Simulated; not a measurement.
# Cd2F4Bi, PBE: a self-consistent calculation at fixed positions

Program: an electronic-structure code (development build), plane waves with its own PAW datasets. The cell is a crystal's, with a point defect. It was generated, and needn't be a real material.

## Input

Lengths are in Å, energies in eV and positions fractional. Keys for the starting density, mixing and convergence are left out.

```yaml
crystal:
  lattice:
    - [-2.952213, 5.893475, 2.988334]
    - [2.955774, 0.002334, 2.987227]
    - [2.961567, 2.953144, -0.003459]
  atoms:
    - { symbol: Cd, position: [0.007058, 0.976765, 0.035394] }
    - { symbol: Cd, position: [0.500187, 0.503044, 0.964277] }
    - { symbol: F, position: [0.142391, 0.404567, 0.188413] }
    - { symbol: F, position: [0.630131, 0.878803, 0.200173] }
    - { symbol: F, position: [0.378579, 0.124712, 0.833854] }
    - { symbol: F, position: [0.845926, 0.625383, 0.795317] }
    - { symbol: Bi, position: [0.74648, 0.193333, 0.439655] }
kpoints:
  mp_grid: { grid: [3, 5, 5], shift: [0.0, 0.5, 0.0] }
magnetization:
  spin_polarized: true
scf:
  occupations: { method: fermi_dirac, width: 0.0104 }
hamiltonian:
  pseudopotentials: { kind: paw }
  xc: pbe
total_charge: 1
basis:
  ecutwfc: 420
```

## Result

- Free energy: -32146.8978 eV per cell, -4592.4140 eV per atom (its zero depends on the PAW datasets)
- Energy extrapolated to zero smearing: -32146.8976 eV per cell
- Valence electrons: 82
- k-points at the start of the run: 38
- Spin: collinear, with every site's spin moment under 0.01 μB

Electrons near each atom are the smooth valence density's integral over a sphere (radii in Å: Cd 1.40, F 0.96, Bi 1.40). The spheres may overlap, only waves up to 11 Å⁻¹ are summed, and the values aren't ionic charges.

| Atom | Electrons |
|---|---|
| Cd 1 | 18.52 |
| Cd 2 | 18.54 |
| F 3 | 6.60 |
| F 4 | 6.67 |
| F 5 | 6.62 |
| F 6 | 6.69 |
| Bi 7 | 12.72 |

Long-wave Fourier components of the smooth valence density, as its integral over the cell times exp(-iG·r), in electrons:

| h k l | d, Å | Re | Im |
|---|---|---|---|
| 1 0 0 | 6.843 | -1.71 | 12.5 |
| 0 1 0 | 3.596 | 2.48 | -5.48 |
| 0 1 1 | 3.571 | -5.00 | 1.75 |
| 1 0 1 | 3.566 | 1.09 | -16.9 |
| 0 0 1 | 3.430 | 28.6 | -3.64 |
| 1 1 1 | 3.424 | 16.5 | -4.26 |
| 2 0 0 | 3.421 | 16.6 | -1.93 |
| 1 -1 0 | 3.421 | 20.9 | 0.56 |
| 1 1 0 | 2.989 | 12.5 | 5.01 |
| 1 -1 -1 | 2.958 | 12.2 | -8.91 |
| 2 0 1 | 2.949 | 12.2 | 2.29 |
| 1 0 -1 | 2.731 | -2.13 | -2.28 |
| 2 1 1 | 2.723 | 8.86 | -8.52 |
| 2 -1 0 | 2.709 | -1.23 | -7.77 |

This state isn't known to be the ground state.
